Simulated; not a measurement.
# MnHgN3O6, PBE +U: a self-consistent calculation at fixed positions

Program: an electronic-structure code (development build), plane waves with its own PAW datasets. The cell is a known structure type with other elements put in, at an estimated volume. It was generated, and needn't be a real material.

## Input

Lengths are in Å, energies in eV and positions fractional. Keys for the starting density, mixing and convergence are left out.

```yaml
crystal:
  lattice:
    - [5.1959061, 0.0, 0.0]
    - [0.0, 5.1959061, 0.0]
    - [0.0, 0.0, 5.1959061]
  atoms:
    - { symbol: Mn, position: [0.0, 0.0, 0.0], spin: 4.5 }
    - { symbol: Hg, position: [0.5, 0.5, 0.5] }
    - { symbol: "N", position: [0.0, 0.5, 0.5] }
    - { symbol: "N", position: [0.5, 0.0, 0.5] }
    - { symbol: "N", position: [0.5, 0.5, 0.0] }
    - { symbol: O, position: [0.0, 0.24, 0.5] }
    - { symbol: O, position: [0.0, 0.76, 0.5] }
    - { symbol: O, position: [0.5, 0.0, 0.24] }
    - { symbol: O, position: [0.5, 0.0, 0.76] }
    - { symbol: O, position: [0.24, 0.5, 0.0] }
    - { symbol: O, position: [0.76, 0.5, 0.0] }
kpoints:
  mp_grid: { grid: [4, 4, 4], shift: [0.0, 0.0, 0.0] }
magnetization:
  spin_polarized: true
scf:
  occupations: { method: fermi_dirac }
hamiltonian:
  pseudopotentials: { kind: paw }
  xc: pbe
  hubbard:
    projectors: all-electron-ortho-atomic
    sites: [{ species: Mn, l: d, u_eff: 3.67 }]
total_charge: 1
basis:
  ecutwfc: 420
```

## Result

- Free energy: -22249.9496 eV per cell, -2022.7227 eV per atom (its zero depends on the PAW datasets)
- Energy extrapolated to zero smearing: -22249.8343 eV per cell
- Valence electrons: 85
- k-points at the start of the run: 11
- Spin: collinear
- Total spin moment of the cell: about 9.1 μB

Electrons near each atom are the smooth valence density's integral over a sphere (radii in Å: Mn 1.40, Hg 1.40, N 1.02, O 0.95). The spheres may overlap, only waves up to 11 Å⁻¹ are summed, and the values aren't ionic charges. The spin moments are the program's own, from other spheres that don't overlap.

| Atom | Electrons | Spin moment, μB |
|---|---|---|
| Mn 1 | 13.19 | 4.92 |
| Hg 2 | 18.48 | -0.01 |
| N 3 | 5.28 | 0.43 |
| N 4 | 5.28 | 0.43 |
| N 5 | 5.28 | 0.43 |
| O 6 | 5.62 | 0.17 |
| O 7 | 5.62 | 0.17 |
| O 8 | 5.62 | 0.17 |
| O 9 | 5.62 | 0.17 |
| O 10 | 5.62 | 0.17 |
| O 11 | 5.62 | 0.17 |

Eigenvalues of the Hubbard occupation matrices (spin up; spin down):

- Mn 1 3d: 1.00 1.00 1.00 1.00 1.00; 0.01 0.01 0.01 0.01 0.01

Long-wave Fourier components of the smooth valence density, as its integral over the cell times exp(-iG·r), in electrons:

| h k l | d, Å | Re | Im |
|---|---|---|---|
| 0 0 1 | 5.196 | -7.68 | 0.00 |
| 0 1 0 | 5.196 | -7.68 | 0.00 |
| 1 0 0 | 5.196 | -7.68 | 0.00 |
| 0 1 1 | 3.674 | 12.5 | 0.00 |
| 0 1 -1 | 3.674 | 12.5 | 0.00 |
| 1 0 1 | 3.674 | 12.5 | 0.00 |
| 1 0 -1 | 3.674 | 12.5 | 0.00 |
| 1 1 0 | 3.674 | 12.5 | 0.00 |
| 1 -1 0 | 3.674 | 12.5 | 0.00 |
| 1 1 1 | 3.000 | 5.17 | 0.00 |
| 1 1 -1 | 3.000 | 5.17 | 0.00 |
| 1 -1 1 | 3.000 | 5.17 | 0.00 |
| 1 -1 -1 | 3.000 | 5.17 | 0.00 |
| 0 0 2 | 2.598 | 35.8 | 0.00 |

This state isn't known to be the ground state.
